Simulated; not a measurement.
# Ga2Ba2Te6, PBE with spin-orbit coupling: a self-consistent calculation at fixed positions

Program: an electronic-structure code (development build), plane waves with its own PAW datasets. The cell is a known structure type with other elements put in, at an estimated volume. It was generated, and needn't be a real material.

## Input

Lengths are in Å, energies in eV and positions fractional. Keys for the starting density, mixing and convergence are left out.

```yaml
crystal:
  lattice:
    - [3.781954, 6.550534, 0.0]
    - [-3.781954, 6.550534, 0.0]
    - [0.0, 0.0, 6.335245]
  atoms:
    - { symbol: Ga, position: [0.0, 0.0, 0.0] }
    - { symbol: Ga, position: [0.0, 0.0, 0.5] }
    - { symbol: Ba, position: [0.3333, 0.3334, 0.75] }
    - { symbol: Ba, position: [0.6666, 0.6667, 0.25] }
    - { symbol: Te, position: [0.1684, 0.1684, 0.25] }
    - { symbol: Te, position: [0.8316, 0.3368, 0.75] }
    - { symbol: Te, position: [0.6632, 0.1684, 0.25] }
    - { symbol: Te, position: [0.8316, 0.8316, 0.75] }
    - { symbol: Te, position: [0.1684, 0.6632, 0.25] }
    - { symbol: Te, position: [0.3368, 0.8316, 0.75] }
kpoints:
  mp_grid: { grid: [3, 3, 3], shift: [0.0, 0.0, 0.5] }
magnetization:
  noncollinear: true
  spin_orbit: true
scf:
  occupations: { method: fermi_dirac }
hamiltonian:
  pseudopotentials: { kind: paw_fr }
  xc: pbe
basis:
  ecutwfc: 420
```

## Result

- Free energy: -61376.8043 eV per cell, -6137.6804 eV per atom (its zero depends on the PAW datasets)
- Energy extrapolated to zero smearing: -61376.6631 eV per cell
- Valence electrons: 142
- k-points at the start of the run: 8
- Spin: spinor wavefunctions, with every site's spin moment under 0.01 μB

Electrons near each atom are the smooth valence density's integral over a sphere (radii in Å: Ga 1.40, Ba 1.40, Te 1.40). The spheres may overlap, only waves up to 11 Å⁻¹ are summed, and the values aren't ionic charges.

| Atom | Electrons |
|---|---|
| Ga 1 | 12.14 |
| Ga 2 | 12.14 |
| Ba 3 | 7.31 |
| Ba 4 | 7.31 |
| Te 5 | 14.14 |
| Te 6 | 14.14 |
| Te 7 | 14.14 |
| Te 8 | 14.14 |
| Te 9 | 14.14 |
| Te 10 | 14.14 |

Long-wave Fourier components of the smooth valence density, as its integral over the cell times exp(-iG·r), in electrons:

| h k l | d, Å | Re | Im |
|---|---|---|---|
| 0 1 0 | 6.551 | 29.1 | 0.00 |
| 1 0 0 | 6.551 | 29.1 | 0.00 |
| 1 1 0 | 6.551 | 29.1 | 0.00 |
| 0 1 1 | 4.554 | -11.9 | 0.00 |
| 0 1 -1 | 4.554 | 11.9 | 0.00 |
| 1 0 1 | 4.554 | -11.9 | 0.00 |
| 1 0 -1 | 4.554 | 11.9 | 0.00 |
| 1 1 1 | 4.554 | 11.9 | 0.00 |
| 1 1 -1 | 4.554 | -11.9 | 0.00 |
| 1 -1 0 | 3.782 | 7.19 | 0.01 |
| 1 2 0 | 3.782 | 7.19 | 0.00 |
| 2 1 0 | 3.782 | 7.19 | 0.00 |
| 0 2 0 | 3.275 | -15.3 | 0.00 |
| 2 0 0 | 3.275 | -15.3 | 0.00 |

This state isn't known to be the ground state.
